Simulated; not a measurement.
# Si2Ir2Y, PBE: a self-consistent calculation at fixed positions

Program: an electronic-structure code (development build), plane waves with its own PAW datasets. The cell is a known structure type with other elements put in, at an estimated volume. It was generated, and needn't be a real material.

## Input

Lengths are in Å, energies in eV and positions fractional. Keys for the starting density, mixing and convergence are left out.

```yaml
crystal:
  lattice:
    - [0.0, 4.059815, 0.0]
    - [4.059815, 0.0, 0.0]
    - [2.029908, 2.029908, -5.081215]
  atoms:
    - { symbol: Si, position: [0.373, 0.373, 0.254] }
    - { symbol: Si, position: [0.627, 0.627, 0.746] }
    - { symbol: Ir, position: [0.75, 0.25, 0.5] }
    - { symbol: Ir, position: [0.25, 0.75, 0.5] }
    - { symbol: "Y", position: [0.0, 0.0, 0.0] }
kpoints:
  mp_grid: { grid: [5, 5, 4], shift: [0.0, 0.0, 0.5] }
magnetization:
  spin_polarized: false
scf:
  occupations: { method: gaussian, width: 0.0126 }
  lower_state_search: "off"
hamiltonian:
  pseudopotentials: { kind: paw }
  xc: pbe
basis:
  ecutwfc: 420
```

## Result

- Free energy: -28996.2540 eV per cell, -5799.2508 eV per atom (its zero depends on the PAW datasets)
- Energy extrapolated to zero smearing: -28996.2539 eV per cell
- Valence electrons: 53
- k-points at the start of the run: 30
- Spin: not polarised

Electrons near each atom are the smooth valence density's integral over a sphere (radii in Å: Si 1.40, Ir 1.40, Y 1.40). The spheres may overlap, only waves up to 11 Å⁻¹ are summed, and the values aren't ionic charges.

| Atom | Electrons |
|---|---|
| Si 1 | 4.05 |
| Si 2 | 4.05 |
| Ir 3 | 16.31 |
| Ir 4 | 16.31 |
| Y 5 | 8.84 |

Long-wave Fourier components of the smooth valence density, as its integral over the cell times exp(-iG·r), in electrons:

| h k l | d, Å | Re | Im |
|---|---|---|---|
| 0 0 1 | 5.081 | -19.9 | 0.00 |
| 0 1 0 | 3.770 | 4.08 | 0.00 |
| 0 1 1 | 3.770 | 4.08 | 0.00 |
| 1 0 0 | 3.770 | 4.08 | 0.00 |
| 1 0 1 | 3.770 | 4.08 | 0.00 |
| 1 1 1 | 2.871 | -12.3 | 0.00 |
| 1 -1 0 | 2.871 | -12.3 | 0.00 |
| 0 1 -1 | 2.601 | 5.32 | 0.00 |
| 1 0 2 | 2.601 | 5.32 | 0.00 |
| 1 0 -1 | 2.601 | 5.32 | 0.00 |
| 0 1 2 | 2.601 | 5.32 | 0.00 |
| 0 0 2 | 2.541 | 19.3 | 0.00 |
| 1 1 0 | 2.499 | 20.1 | 0.00 |
| 1 1 2 | 2.499 | 20.2 | 0.00 |

This state isn't known to be the ground state.
